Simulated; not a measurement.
# Ni2O6La2, PBEsol: a self-consistent calculation at fixed positions

Program: an electronic-structure code (development build), plane waves with its own PAW datasets. The cell is a known structure type with other elements put in, at an estimated volume. It was generated, and needn't be a real material.

## Input

Lengths are in Å, energies in eV and positions fractional. Keys for the starting density, mixing and convergence are left out.

```yaml
crystal:
  lattice:
    - [3.94589946, 0.0, 0.0]
    - [0.0, 3.94589946, 0.0]
    - [0.0, 0.0, 7.89179891]
  atoms:
    - { symbol: Ni, position: [0.0, 0.0, 0.0], spin: 3.0 }
    - { symbol: Ni, position: [0.0, 0.0, 0.5], spin: 3.0 }
    - { symbol: O, position: [0.5, 0.0, 0.0] }
    - { symbol: O, position: [0.5, 0.0, 0.5] }
    - { symbol: O, position: [0.0, 0.5, 0.0] }
    - { symbol: O, position: [0.0, 0.5, 0.5] }
    - { symbol: O, position: [0.0, 0.0, 0.25] }
    - { symbol: O, position: [0.0, 0.0, 0.75] }
    - { symbol: La, position: [0.5, 0.5, 0.25] }
    - { symbol: La, position: [0.5, 0.5, 0.75] }
kpoints:
  mp_grid: { grid: [5, 5, 3], shift: [0.5, 0.5, 0.0] }
magnetization:
  spin_polarized: true
scf:
  occupations: { method: fermi_dirac }
hamiltonian:
  pseudopotentials: { kind: paw }
  xc: pbesol
basis:
  ecutwfc: 420
```

## Result

- Free energy: -27303.5224 eV per cell, -2730.3522 eV per atom (its zero depends on the PAW datasets)
- Energy extrapolated to zero smearing: -27303.4397 eV per cell
- Valence electrons: 94
- k-points at the start of the run: 12
- Spin: collinear
- Total spin moment of the cell: about 0.9 μB

Electrons near each atom are the smooth valence density's integral over a sphere (radii in Å: Ni 1.38, O 0.95, La 1.40). The spheres may overlap, only waves up to 11 Å⁻¹ are summed, and the values aren't ionic charges. The spin moments are the program's own, from other spheres that don't overlap.

| Atom | Electrons | Spin moment, μB |
|---|---|---|
| Ni 1 | 18.24 | 0.37 |
| Ni 2 | 18.24 | 0.37 |
| O 3 | 5.59 | 0.03 |
| O 4 | 5.59 | 0.03 |
| O 5 | 5.59 | 0.03 |
| O 6 | 5.59 | 0.03 |
| O 7 | 5.59 | 0.02 |
| O 8 | 5.59 | 0.02 |
| La 9 | 8.03 | 0.00 |
| La 10 | 8.03 | 0.00 |

Long-wave Fourier components of the smooth valence density, as its integral over the cell times exp(-iG·r), in electrons:

| h k l | d, Å | Re | Im |
|---|---|---|---|
| 0 1 0 | 3.946 | 28.5 | 0.00 |
| 1 0 0 | 3.946 | 28.5 | 0.00 |
| 0 0 2 | 3.946 | 28.5 | 0.00 |
| 1 1 0 | 2.790 | 24.3 | 0.00 |
| 1 -1 0 | 2.790 | 24.3 | 0.00 |
| 0 1 2 | 2.790 | 24.4 | 0.00 |
| 0 1 -2 | 2.790 | 24.4 | 0.00 |
| 1 0 2 | 2.790 | 24.4 | 0.00 |
| 1 0 -2 | 2.790 | 24.4 | 0.00 |
| 1 1 2 | 2.278 | -2.48 | 0.00 |
| 1 1 -2 | 2.278 | -2.48 | 0.00 |
| 1 -1 2 | 2.278 | -2.48 | 0.00 |
| 1 -1 -2 | 2.278 | -2.48 | 0.00 |
| 0 2 0 | 1.973 | 40.7 | 0.00 |

This state isn't known to be the ground state.
